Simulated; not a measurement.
# Os4Lu2, PBE with spin-orbit coupling: a self-consistent calculation at fixed positions

Program: an electronic-structure code (development build), plane waves with its own PAW datasets. The cell is a known structure type with other elements put in, then strained and with its atoms displaced. It was generated, and needn't be a real material.

## Input

Lengths are in Å, energies in eV and positions fractional. Keys for the starting density, mixing and convergence are left out.

```yaml
crystal:
  lattice:
    - [0.058341, 3.741078, 3.707724]
    - [3.7449, 0.012454, 3.75361]
    - [3.718366, 3.760431, 0.038988]
  atoms:
    - { symbol: Os, position: [0.629349, 0.646271, 0.630852], spin: 2, spin_axis: [0.7031, 0.71105, 0.00737] }
    - { symbol: Os, position: [0.12992, 0.613102, 0.608154], spin: 2, spin_axis: [0.7031, 0.71105, 0.00737] }
    - { symbol: Os, position: [0.619004, 0.637144, 0.115944], spin: 2, spin_axis: [0.7031, 0.71105, 0.00737] }
    - { symbol: Os, position: [0.625304, 0.116531, 0.65769], spin: 2, spin_axis: [0.7031, 0.71105, 0.00737] }
    - { symbol: Lu, position: [0.0363, 0.94429, 0.99206] }
    - { symbol: Lu, position: [0.256241, 0.285894, 0.201709] }
kpoints:
  mp_grid: { grid: [4, 4, 4], shift: [0.5, 0.5, 0.5] }
magnetization:
  noncollinear: true
  spin_orbit: true
scf:
  occupations: { method: fermi_dirac }
hamiltonian:
  pseudopotentials: { kind: paw_fr }
  xc: pbe
basis:
  ecutwfc: 420
```

## Result

- Free energy: -75155.3616 eV per cell, -12525.8936 eV per atom (its zero depends on the PAW datasets)
- Energy extrapolated to zero smearing: -75155.2707 eV per cell
- Valence electrons: 114
- k-points at the start of the run: 64
- Spin: spinor wavefunctions, with every site's spin moment under 0.01 μB

Electrons near each atom are the smooth valence density's integral over a sphere (radii in Å: Os 1.40, Lu 1.40). The spheres may overlap, only waves up to 11 Å⁻¹ are summed, and the values aren't ionic charges.

| Atom | Electrons |
|---|---|
| Os 1 | 15.17 |
| Os 2 | 15.16 |
| Os 3 | 15.19 |
| Os 4 | 15.13 |
| Lu 5 | 23.15 |
| Lu 6 | 23.12 |

Long-wave Fourier components of the smooth valence density, as the integral over the cell of the density times exp(-iG·r), in electrons:

| h k l | d, Å | Re | Im |
|---|---|---|---|
| 1 1 1 | 4.337 | 4.16 | 5.17 |
| 0 1 0 | 4.318 | -0.64 | 5.58 |
| 0 0 1 | 4.276 | 11.4 | -0.08 |
| 1 0 0 | 4.247 | 1.82 | -8.40 |
| 1 0 1 | 3.744 | -4.49 | -8.32 |
| 1 1 0 | 3.710 | -2.69 | 7.52 |
| 0 1 1 | 3.702 | 0.51 | 6.19 |
| 1 2 1 | 2.651 | 29.5 | 9.66 |
| 1 1 2 | 2.644 | 29.7 | 9.31 |
| 0 1 -1 | 2.638 | 29.0 | -5.27 |
| 2 1 1 | 2.633 | 31.6 | -0.81 |
| 1 -1 0 | 2.621 | 28.5 | -2.72 |
| 1 0 -1 | 2.591 | 29.5 | -6.70 |
| 2 1 2 | 2.263 | 29.0 | -20.5 |

This state isn't known to be the ground state.
